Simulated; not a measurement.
# As2Mn2Tl, a composed functional: a self-consistent calculation at fixed positions

Program: an electronic-structure code (development build), plane waves with its own PAW datasets. The cell is a known structure type with other elements put in, at an estimated volume. It was generated, and needn't be a real material.

## Input

Lengths are in Å, energies in eV and positions fractional. Keys for the starting density, mixing and convergence are left out.

```yaml
crystal:
  lattice:
    - [2.14672397, 3.71823178, 0.0]
    - [-2.14672397, 3.71823178, 0.0]
    - [0.0, 0.0, 7.07514742]
  atoms:
    - { symbol: As, position: [0.3333, 0.3334, 0.26] }
    - { symbol: As, position: [0.6667, 0.6666, 0.74] }
    - { symbol: Mn, position: [0.3333, 0.3334, 0.62] }
    - { symbol: Mn, position: [0.6667, 0.6666, 0.38] }
    - { symbol: Tl, position: [0.0, 0.0, 0.0] }
kpoints:
  mp_grid: { grid: [5, 5, 3], shift: [0.0, 0.0, 0.5] }
magnetization:
  spin_polarized: false
scf:
  occupations: { method: fermi_dirac }
  lower_state_search: "off"
hamiltonian:
  pseudopotentials: { kind: paw }
  xc: { exchange: { slater: 0.57, rpw86: 0.43 }, correlation: pbesol }
basis:
  ecutwfc: 420
```

## Result

- Free energy: -28616.2544 eV per cell, -5723.2509 eV per atom (its zero depends on the PAW datasets)
- Energy extrapolated to zero smearing: -28616.0757 eV per cell
- Valence electrons: 73
- k-points at the start of the run: 24
- Spin: not polarised

Electrons near each atom are the smooth valence density's integral over a sphere (radii in Å: As 1.40, Mn 1.40, Tl 1.40). The spheres may overlap, only waves up to 11 Å⁻¹ are summed, and the values aren't ionic charges.

| Atom | Electrons |
|---|---|
| As 1 | 14.01 |
| As 2 | 14.01 |
| Mn 3 | 14.19 |
| Mn 4 | 14.19 |
| Tl 5 | 11.24 |

Long-wave Fourier components of the smooth valence density, as its integral over the cell times exp(-iG·r), in electrons:

| h k l | d, Å | Re | Im |
|---|---|---|---|
| 0 0 1 | 7.075 | -10.6 | 0.00 |
| 0 1 0 | 3.718 | -14.6 | 0.00 |
| 1 0 0 | 3.718 | -14.5 | 0.00 |
| 1 1 0 | 3.718 | -14.5 | 0.00 |
| 0 0 2 | 3.538 | -12.4 | 0.00 |
| 0 1 1 | 3.291 | 10.8 | 0.00 |
| 0 1 -1 | 3.291 | 21.6 | 0.00 |
| 1 0 1 | 3.291 | 10.8 | 0.00 |
| 1 0 -1 | 3.291 | 21.6 | 0.00 |
| 1 1 1 | 3.291 | 21.6 | 0.00 |
| 1 1 -1 | 3.291 | 10.8 | 0.00 |
| 0 1 2 | 2.563 | -0.10 | 0.00 |
| 0 1 -2 | 2.563 | 28.1 | 0.00 |
| 1 0 2 | 2.563 | -0.11 | 0.00 |

This state isn't known to be the ground state.
